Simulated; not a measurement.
# NaZn4As2, LDA with spin-orbit coupling: a self-consistent calculation at fixed positions

Program: an electronic-structure code (development build), plane waves with its own PAW datasets. The cell is a crystal's, with a point defect. It was generated, and needn't be a real material.

## Input

Lengths are in Å, energies in eV and positions fractional. Keys for the starting density, mixing and convergence are left out.

```yaml
crystal:
  lattice:
    - [2.069588, 3.570491, -0.021646]
    - [-2.082009, 3.577662, -0.008128]
    - [-0.031372, -2.427877, 10.894611]
  atoms:
    - { symbol: Na, position: [0.507607, 0.504249, 0.503156] }
    - { symbol: Zn, position: [0.139274, 0.055008, 0.274603] }
    - { symbol: Zn, position: [0.908186, 0.904387, 0.718143] }
    - { symbol: Zn, position: [0.293105, 0.301992, 0.907133] }
    - { symbol: Zn, position: [0.745952, 0.712859, 0.102356] }
    - { symbol: As, position: [0.746869, 0.776899, 0.319206] }
    - { symbol: As, position: [0.01233, 0.958921, 0.996922] }
kpoints:
  mp_grid: { grid: [5, 5, 2], shift: [0.0, 0.5, 0.0] }
magnetization:
  noncollinear: true
  spin_orbit: true
scf:
  occupations: { method: fermi_dirac, width: 0.0878 }
hamiltonian:
  pseudopotentials: { kind: paw_fr }
  xc: lda
basis:
  ecutwfc: 420
```

## Result

- Free energy: -23998.7123 eV per cell, -3428.3875 eV per atom (its zero depends on the PAW datasets)
- Energy extrapolated to zero smearing: -23998.6909 eV per cell
- Valence electrons: 87
- k-points at the start of the run: 26
- Spin: spinor wavefunctions, with every site's spin moment under 0.01 μB

Electrons near each atom are the smooth valence density's integral over a sphere (radii in Å: Na 1.40, Zn 1.40, As 1.40). The spheres may overlap, only waves up to 11 Å⁻¹ are summed, and the values aren't ionic charges.

| Atom | Electrons |
|---|---|
| Na 1 | 8.23 |
| Zn 2 | 11.44 |
| Zn 3 | 10.91 |
| Zn 4 | 11.15 |
| Zn 5 | 11.32 |
| As 6 | 14.34 |
| As 7 | 14.15 |

Long-wave Fourier components of the smooth valence density, as its integral over the cell times exp(-iG·r), in electrons:

| h k l | d, Å | Re | Im |
|---|---|---|---|
| 0 0 1 | 10.884 | 14.6 | -13.3 |
| 0 0 2 | 5.442 | -0.25 | 8.90 |
| 0 0 3 | 3.628 | 19.6 | 5.09 |
| 0 1 0 | 3.574 | 16.8 | 16.4 |
| 1 0 0 | 3.559 | 14.7 | 9.00 |
| 1 1 -1 | 3.556 | 13.6 | -7.94 |
| 0 1 -1 | 3.510 | -1.86 | 0.41 |
| 1 0 -1 | 3.508 | 4.86 | -6.67 |
| 1 1 0 | 3.485 | -2.80 | 5.80 |
| 0 1 1 | 3.292 | 21.1 | -5.52 |
| 1 1 -2 | 3.284 | 15.2 | 8.98 |
| 1 0 1 | 3.270 | 21.3 | -4.84 |
| 1 0 -2 | 3.155 | -21.0 | -3.47 |
| 0 1 -2 | 3.148 | -24.2 | -7.32 |

This state isn't known to be the ground state.
